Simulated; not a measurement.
# Ir3Hf, a composed functional: a self-consistent calculation at fixed positions

Program: an electronic-structure code (development build), plane waves with its own PAW datasets. The cell matches entry 1522740 of the Crystallography Open Database, at 0.990 times its volume per atom.

## Input

Lengths are in Å, energies in eV and positions fractional. Keys for the starting density, mixing and convergence are left out.

```yaml
crystal:
  lattice:
    - [3.91267646, 0.0, 0.0]
    - [0.0, 3.91267646, 0.0]
    - [0.0, 0.0, 3.91267646]
  atoms:
    - { symbol: Ir, position: [0.0, 0.5, 0.5] }
    - { symbol: Ir, position: [0.5, 0.0, 0.5] }
    - { symbol: Ir, position: [0.5, 0.5, 0.0] }
    - { symbol: Hf, position: [0.0, 0.0, 0.0] }
kpoints:
  mp_grid: { grid: [5, 5, 5], shift: [0.5, 0.5, 0.5] }
magnetization:
  spin_polarized: true
scf:
  occupations: { method: fermi_dirac }
hamiltonian:
  pseudopotentials: { kind: paw }
  xc:
    exchange: { pbe: { weight: 1.0, kappa: 0.941, mu: 0.1424 } }
    correlation: { pbe: 1.0 }
basis:
  ecutwfc: 420
```

## Result

- Free energy: -51064.9815 eV per cell, -12766.2454 eV per atom (its zero depends on the PAW datasets)
- Energy extrapolated to zero smearing: -51064.9203 eV per cell
- Valence electrons: 77
- k-points at the start of the run: 10
- Spin: collinear, with every site's spin moment under 0.01 μB

Electrons near each atom are the smooth valence density's integral over a sphere (radii in Å: Ir 1.40, Hf 1.40). The spheres may overlap, only waves up to 11 Å⁻¹ are summed, and the values aren't ionic charges.

| Atom | Electrons |
|---|---|
| Ir 1 | 16.20 |
| Ir 2 | 16.20 |
| Ir 3 | 16.20 |
| Hf 4 | 24.43 |

Long-wave Fourier components of the smooth valence density, as its integral over the cell times exp(-iG·r), in electrons:

| h k l | d, Å | Re | Im |
|---|---|---|---|
| 0 0 1 | 3.913 | 7.94 | 0.00 |
| 0 1 0 | 3.913 | 7.94 | 0.00 |
| 1 0 0 | 3.913 | 7.94 | 0.00 |
| 0 1 1 | 2.767 | 7.33 | 0.00 |
| 0 1 -1 | 2.767 | 7.33 | 0.00 |
| 1 0 1 | 2.767 | 7.33 | 0.00 |
| 1 0 -1 | 2.767 | 7.33 | 0.00 |
| 1 1 0 | 2.767 | 7.33 | 0.00 |
| 1 -1 0 | 2.767 | 7.33 | 0.00 |
| 1 1 1 | 2.259 | 34.6 | 0.00 |
| 1 1 -1 | 2.259 | 34.6 | 0.00 |
| 1 -1 1 | 2.259 | 34.6 | 0.00 |
| 1 -1 -1 | 2.259 | 34.6 | 0.00 |
| 0 0 2 | 1.956 | 28.0 | 0.00 |

This state isn't known to be the ground state.
